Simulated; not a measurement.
# Cd2Cl4, a composed functional: a self-consistent calculation at fixed positions

Program: an electronic-structure code (development build), plane waves with its own PAW datasets. The cell is a known structure type with other elements put in, at an estimated volume, with no exact symmetry. It was generated, and needn't be a real material.

## Input

Lengths are in Å, energies in eV and positions fractional. Keys for the starting density, mixing and convergence are left out.

```yaml
crystal:
  lattice:
    - [5.91089924, 3.3893574, -0.01677433]
    - [-1.9470221, 3.34903886, -0.00327241]
    - [1.9600938, 1.11818166, 5.95759131]
  atoms:
    - { symbol: Cd, position: [0.980397, 0.963201, 0.016664] }
    - { symbol: Cd, position: [0.509285, 0.531311, 0.995701] }
    - { symbol: Cl, position: [0.243566, 0.511249, 0.739943] }
    - { symbol: Cl, position: [0.731873, 0.021929, 0.815588] }
    - { symbol: Cl, position: [0.230356, 0.939969, 0.255317] }
    - { symbol: Cl, position: [0.700422, 0.500821, 0.279415] }
kpoints:
  mp_grid: { grid: [3, 5, 3], shift: [0.5, 0.0, 0.5] }
magnetization:
  spin_polarized: false
scf:
  occupations: { method: fermi_dirac }
  lower_state_search: "off"
hamiltonian:
  pseudopotentials: { kind: paw }
  xc: { exchange: r2scan, correlation: pbesol }
basis:
  ecutwfc: 500
```

## Result

- Free energy: -20907.9916 eV per cell, -3484.6653 eV per atom (its zero depends on the PAW datasets)
- Energy extrapolated to zero smearing: -20907.9916 eV per cell
- Valence electrons: 68
- k-points at the start of the run: 23
- Spin: not polarised

Electrons near each atom are the smooth valence density's integral over a sphere (radii in Å: Cd 1.40, Cl 1.28). The spheres may overlap, only waves up to 11 Å⁻¹ are summed, and the values aren't ionic charges.

| Atom | Electrons |
|---|---|
| Cd 1 | 18.49 |
| Cd 2 | 18.60 |
| Cl 3 | 6.19 |
| Cl 4 | 6.34 |
| Cl 5 | 6.22 |
| Cl 6 | 6.23 |

Long-wave Fourier components of the smooth valence density, as its integral over the cell times exp(-iG·r), in electrons:

| h k l | d, Å | Re | Im |
|---|---|---|---|
| 1 0 0 | 6.378 | -1.66 | 2.87 |
| 0 0 1 | 5.963 | 35.8 | -1.85 |
| 1 0 1 | 5.407 | 0.28 | 3.34 |
| 0 1 0 | 3.874 | -0.50 | 8.01 |
| 1 0 -1 | 3.747 | -0.58 | 5.62 |
| 2 0 1 | 3.344 | 25.6 | 0.38 |
| 1 -1 0 | 3.318 | 27.0 | 0.60 |
| 1 1 0 | 3.304 | 30.4 | 2.01 |
| 0 1 -1 | 3.251 | 0.26 | 7.64 |
| 0 1 1 | 3.246 | 4.14 | 3.77 |
| 2 0 0 | 3.189 | 12.9 | -2.61 |
| 1 0 2 | 3.161 | -3.55 | -0.20 |
| 1 -1 1 | 3.158 | 12.4 | -0.12 |
| 1 1 1 | 3.140 | 12.7 | -0.39 |

This state isn't known to be the ground state.
